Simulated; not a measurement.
# ReO6Sr2Zn, r2SCAN: a self-consistent calculation at fixed positions

Program: an electronic-structure code (development build), plane waves with its own PAW datasets. The cell is disordered. It was generated, and needn't be a real material.

## Input

Lengths are in Å, energies in eV and positions fractional. Keys for the starting density, mixing and convergence are left out.

```yaml
crystal:
  lattice:
    - [4.512379, -0.732521, 1.237712]
    - [0.423711, 5.351795, -0.077246]
    - [0.239659, 0.015819, 5.230221]
  atoms:
    - { symbol: Re, position: [0.535521, 0.986446, 0.214239] }
    - { symbol: O, position: [0.593898, 0.360329, 0.468417] }
    - { symbol: O, position: [0.966314, 0.193522, 0.173227] }
    - { symbol: O, position: [0.817798, 0.672714, 0.15991] }
    - { symbol: O, position: [0.421123, 0.376316, 0.238821] }
    - { symbol: O, position: [0.1014, 0.779737, 0.269897] }
    - { symbol: O, position: [0.890424, 0.520763, 0.705849] }
    - { symbol: Sr, position: [0.857271, 0.034801, 0.625921] }
    - { symbol: Sr, position: [0.335449, 0.58738, 0.857223] }
    - { symbol: Zn, position: [0.280621, 0.084653, 0.871197] }
kpoints:
  mp_grid: { grid: [4, 4, 4], shift: [0.5, 0.5, 0.5] }
magnetization:
  spin_polarized: false
scf:
  occupations: { method: fermi_dirac, width: 0.0149 }
  lower_state_search: "off"
hamiltonian:
  pseudopotentials: { kind: paw }
  xc: r2scan
basis:
  ecutwfc: 500
```

## Result

- Free energy: -24714.6306 eV per cell, -2471.4631 eV per atom (its zero depends on the PAW datasets)
- Energy extrapolated to zero smearing: -24714.6273 eV per cell
- Valence electrons: 83
- k-points at the start of the run: 32
- Spin: not polarised

Electrons near each atom are the smooth valence density's integral over a sphere (radii in Å: Re 1.40, O 0.95, Sr 1.40, Zn 1.40). The spheres may overlap, only waves up to 11 Å⁻¹ are summed, and the values aren't ionic charges.

| Atom | Electrons |
|---|---|
| Re 1 | 13.44 |
| O 2 | 5.46 |
| O 3 | 5.62 |
| O 4 | 5.42 |
| O 5 | 5.49 |
| O 6 | 5.58 |
| O 7 | 5.49 |
| Sr 8 | 8.30 |
| Sr 9 | 8.29 |
| Zn 10 | 11.65 |

Long-wave Fourier components of the smooth valence density, as its integral over the cell times exp(-iG·r), in electrons:

| h k l | d, Å | Re | Im |
|---|---|---|---|
| 0 1 0 | 5.350 | 9.34 | -4.28 |
| 0 0 1 | 4.987 | 7.46 | -8.99 |
| 1 0 0 | 4.495 | -5.14 | -1.25 |
| 1 0 1 | 3.999 | 3.75 | -5.53 |
| 0 1 1 | 3.682 | 6.53 | -2.29 |
| 0 1 -1 | 3.615 | 2.17 | 7.13 |
| 1 -1 0 | 3.594 | -0.70 | -8.05 |
| 1 1 0 | 3.307 | -3.16 | 2.29 |
| 1 -1 1 | 3.300 | 0.74 | 4.31 |
| 1 1 1 | 3.114 | -2.45 | -5.13 |
| 1 0 -1 | 2.925 | -6.95 | -15.8 |
| 0 2 0 | 2.675 | 10.9 | -8.53 |
| 1 -1 -1 | 2.641 | 1.03 | -1.51 |
| 1 0 2 | 2.532 | 16.7 | -7.13 |

This state isn't known to be the ground state.
